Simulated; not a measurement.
# Hg6Sc2, r2SCAN: a self-consistent calculation at fixed positions

Program: an electronic-structure code (development build), plane waves with its own PAW datasets. The cell is strained, with displaced atoms. It was generated, and needn't be a real material.

## Input

Lengths are in Å, energies in eV and positions fractional. Keys for the starting density, mixing and convergence are left out.

```yaml
crystal:
  lattice:
    - [6.228113, -0.00504, 0.0032]
    - [-3.118421, 5.41558, 0.020552]
    - [0.002393, 0.019125, 4.647243]
  atoms:
    - { symbol: Hg, position: [0.826079, 0.666313, 0.20636] }
    - { symbol: Hg, position: [0.192475, 0.794775, 0.784812] }
    - { symbol: Hg, position: [0.361296, 0.115618, 0.248221] }
    - { symbol: Hg, position: [0.116826, 0.322847, 0.711822] }
    - { symbol: Hg, position: [0.86239, 0.131381, 0.195573] }
    - { symbol: Hg, position: [0.704486, 0.894015, 0.773105] }
    - { symbol: Sc, position: [0.337699, 0.641641, 0.193619] }
    - { symbol: Sc, position: [0.680969, 0.345953, 0.769014] }
kpoints:
  mp_grid: { grid: [4, 4, 4], shift: [0.5, 0.0, 0.0] }
magnetization:
  spin_polarized: false
scf:
  occupations: { method: fermi_dirac }
  lower_state_search: "off"
hamiltonian:
  pseudopotentials: { kind: paw }
  xc: r2scan
basis:
  ecutwfc: 500
```

## Result

- Free energy: -87246.8934 eV per cell, -10905.8617 eV per atom (its zero depends on the PAW datasets)
- Energy extrapolated to zero smearing: -87246.8363 eV per cell
- Valence electrons: 142
- k-points at the start of the run: 32
- Spin: not polarised

Electrons near each atom are the smooth valence density's integral over a sphere (radii in Å: Hg 1.40, Sc 1.40). The spheres may overlap, only waves up to 11 Å⁻¹ are summed, and the values aren't ionic charges.

| Atom | Electrons |
|---|---|
| Hg 1 | 18.82 |
| Hg 2 | 18.88 |
| Hg 3 | 18.75 |
| Hg 4 | 18.91 |
| Hg 5 | 19.01 |
| Hg 6 | 19.03 |
| Sc 7 | 9.64 |
| Sc 8 | 9.55 |

Long-wave Fourier components of the smooth valence density, as its integral over the cell times exp(-iG·r), in electrons:

| h k l | d, Å | Re | Im |
|---|---|---|---|
| 0 1 0 | 5.413 | 15.6 | 2.10 |
| 1 -1 0 | 5.402 | -2.60 | 8.23 |
| 1 0 0 | 5.395 | 13.3 | 4.51 |
| 0 0 1 | 4.647 | 16.0 | 0.96 |
| 0 1 1 | 3.540 | -2.69 | 4.37 |
| 1 0 1 | 3.530 | 8.99 | 12.7 |
| 1 -1 -1 | 3.529 | 15.5 | 9.31 |
| 1 -1 1 | 3.518 | -20.3 | -9.77 |
| 1 0 -1 | 3.512 | -6.87 | 1.00 |
| 0 1 -1 | 3.512 | 9.18 | 11.9 |
| 1 -2 0 | 3.125 | -13.9 | 7.82 |
| 1 1 0 | 3.120 | -9.69 | 1.47 |
| 2 -1 0 | 3.114 | -8.08 | 29.3 |
| 0 2 0 | 2.707 | -22.3 | -6.68 |

This state isn't known to be the ground state.
